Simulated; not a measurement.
# Rb4Se6Si2, r2SCAN: a self-consistent calculation at fixed positions

Program: an electronic-structure code (development build), plane waves with its own PAW datasets. The cell is a known structure type with other elements put in, then strained and with its atoms displaced. It was generated, and needn't be a real material.

## Input

Lengths are in Å, energies in eV and positions fractional. Keys for the starting density, mixing and convergence are left out.

```yaml
crystal:
  lattice:
    - [0.072539, 6.970847, 0.013275]
    - [6.808182, -3.414822, -0.106566]
    - [-1.127234, 3.45687, -8.226191]
  atoms:
    - { symbol: Rb, position: [0.812477, 0.440988, 0.817742] }
    - { symbol: Rb, position: [0.219765, 0.575049, 0.175754] }
    - { symbol: Se, position: [0.115758, 0.807671, 0.588744] }
    - { symbol: Se, position: [0.897098, 0.19149, 0.406239] }
    - { symbol: Si, position: [0.123199, 0.051239, 0.809281] }
    - { symbol: Si, position: [0.884085, 0.952146, 0.16994] }
    - { symbol: Se, position: [0.281685, 0.004114, 0.011518] }
    - { symbol: Se, position: [0.715953, 0.006552, 0.005411] }
    - { symbol: Rb, position: [0.566155, 0.795882, 0.640206] }
    - { symbol: Rb, position: [0.404003, 0.176171, 0.362582] }
    - { symbol: Se, position: [0.295631, 0.358765, 0.773342] }
    - { symbol: Se, position: [0.69566, 0.616273, 0.2097] }
kpoints:
  mp_grid: { grid: [3, 3, 3], shift: [0.0, 0.0, 0.5] }
magnetization:
  spin_polarized: false
scf:
  occupations: { method: fermi_dirac }
  lower_state_search: "off"
hamiltonian:
  pseudopotentials: { kind: paw }
  xc: r2scan
basis:
  ecutwfc: 500
```

## Result

- Free energy: -47271.2856 eV per cell, -3939.2738 eV per atom (its zero depends on the PAW datasets)
- Energy extrapolated to zero smearing: -47271.2854 eV per cell
- Valence electrons: 140
- k-points at the start of the run: 14
- Spin: not polarised

Electrons near each atom are the smooth valence density's integral over a sphere (radii in Å: Rb 1.40, Se 1.40, Si 1.40). The spheres may overlap, only waves up to 11 Å⁻¹ are summed, and the values aren't ionic charges.

| Atom | Electrons |
|---|---|
| Rb 1 | 7.46 |
| Rb 2 | 7.46 |
| Se 3 | 15.07 |
| Se 4 | 15.02 |
| Si 5 | 3.34 |
| Si 6 | 3.23 |
| Se 7 | 15.01 |
| Se 8 | 15.03 |
| Rb 9 | 7.46 |
| Rb 10 | 7.46 |
| Se 11 | 15.19 |
| Se 12 | 15.06 |

Long-wave Fourier components of the smooth valence density, as its integral over the cell times exp(-iG·r), in electrons:

| h k l | d, Å | Re | Im |
|---|---|---|---|
| 0 0 1 | 8.249 | 10.1 | -1.37 |
| 0 1 0 | 6.790 | 17.2 | -1.48 |
| 1 0 0 | 5.969 | 3.36 | -2.79 |
| 1 -1 1 | 5.866 | 6.79 | -0.53 |
| 1 0 1 | 5.730 | 7.17 | 3.75 |
| 1 -1 0 | 5.666 | 8.37 | -0.78 |
| 0 1 -1 | 5.598 | 6.73 | 1.20 |
| 0 1 1 | 4.947 | 11.1 | -1.39 |
| 1 0 -1 | 4.261 | -35.9 | 1.63 |
| 1 -1 2 | 4.212 | -36.9 | -1.07 |
| 0 0 2 | 4.124 | 1.22 | -5.50 |
| 1 0 2 | 4.009 | 0.56 | 4.10 |
| 1 -1 -1 | 3.996 | 0.71 | -0.79 |
| 1 1 0 | 3.825 | -0.36 | -3.79 |

This state isn't known to be the ground state.
